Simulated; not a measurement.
# Nb4B8Co4, a composed functional: a self-consistent calculation at fixed positions

Program: an electronic-structure code (development build), plane waves with its own PAW datasets. The cell is disordered. It was generated, and needn't be a real material.

## Input

Lengths are in Å, energies in eV and positions fractional. Keys for the starting density, mixing and convergence are left out.

```yaml
crystal:
  lattice:
    - [5.320345, 1.037348, 1.728494]
    - [-0.176331, 6.033814, -0.098307]
    - [0.250159, 1.082013, 5.574942]
  atoms:
    - { symbol: Nb, position: [0.616233, 0.923642, 0.691051] }
    - { symbol: Nb, position: [0.815665, 0.445869, 0.056995] }
    - { symbol: Nb, position: [0.305678, 0.326139, 0.734845] }
    - { symbol: Nb, position: [0.466969, 0.128297, 0.286182] }
    - { symbol: B, position: [0.720731, 0.397736, 0.493243] }
    - { symbol: B, position: [0.892562, 0.686436, 0.337388] }
    - { symbol: B, position: [0.46722, 0.697201, 0.068419] }
    - { symbol: B, position: [0.93481, 0.512011, 0.618042] }
    - { symbol: B, position: [0.592996, 0.528512, 0.785144] }
    - { symbol: B, position: [0.297902, 0.692112, 0.795332] }
    - { symbol: B, position: [0.054827, 0.203376, 0.552428] }
    - { symbol: B, position: [0.69949, 0.807435, 0.150191] }
    - { symbol: Co, position: [0.25026, 0.693781, 0.451159] }
    - { symbol: Co, position: [0.991577, 0.927113, 0.830441] }
    - { symbol: Co, position: [0.203456, 0.4712, 0.164113] }
    - { symbol: Co, position: [0.019009, 0.002071, 0.305708] }
kpoints:
  mp_grid: { grid: [4, 3, 4], shift: [0.5, 0.5, 0.0] }
magnetization:
  spin_polarized: false
scf:
  occupations: { method: fermi_dirac }
  lower_state_search: "off"
hamiltonian:
  pseudopotentials: { kind: paw }
  xc: { exchange: r2scan, correlation: pbe }
basis:
  ecutwfc: 500
```

## Result

- Free energy: -40022.5057 eV per cell, -2501.4066 eV per atom (its zero depends on the PAW datasets)
- Energy extrapolated to zero smearing: -40022.3135 eV per cell
- Valence electrons: 144
- k-points at the start of the run: 24
- Spin: not polarised

Electrons near each atom are the smooth valence density's integral over a sphere (radii in Å: Nb 1.40, B 1.15, Co 1.39). The spheres may overlap, only waves up to 11 Å⁻¹ are summed, and the values aren't ionic charges.

| Atom | Electrons |
|---|---|
| Nb 1 | 11.57 |
| Nb 2 | 11.71 |
| Nb 3 | 11.74 |
| Nb 4 | 11.50 |
| B 5 | 2.96 |
| B 6 | 3.13 |
| B 7 | 3.19 |
| B 8 | 3.26 |
| B 9 | 3.37 |
| B 10 | 3.15 |
| B 11 | 2.97 |
| B 12 | 3.15 |
| Co 13 | 17.23 |
| Co 14 | 16.94 |
| Co 15 | 17.32 |
| Co 16 | 16.84 |

Long-wave Fourier components of the smooth valence density, as its integral over the cell times exp(-iG·r), in electrons:

| h k l | d, Å | Re | Im |
|---|---|---|---|
| 0 1 0 | 5.920 | 2.88 | 8.55 |
| 1 0 0 | 5.254 | 17.7 | -21.8 |
| 0 0 1 | 5.229 | -4.73 | -10.6 |
| 1 0 1 | 4.623 | -5.29 | 5.85 |
| 0 1 1 | 4.194 | -16.1 | 0.57 |
| 1 1 0 | 4.125 | 11.1 | 21.9 |
| 1 1 1 | 4.046 | -8.63 | -6.48 |
| 1 -1 0 | 3.759 | 8.37 | 7.98 |
| 0 1 -1 | 3.693 | -5.51 | -15.8 |
| 1 -1 1 | 3.341 | 10.3 | 9.92 |
| 1 0 -1 | 3.181 | 16.8 | 16.7 |
| 0 2 0 | 2.960 | 25.2 | 12.4 |
| 1 -1 -1 | 2.827 | 8.14 | -12.5 |
| 2 0 1 | 2.779 | -0.33 | 7.78 |

This state isn't known to be the ground state.
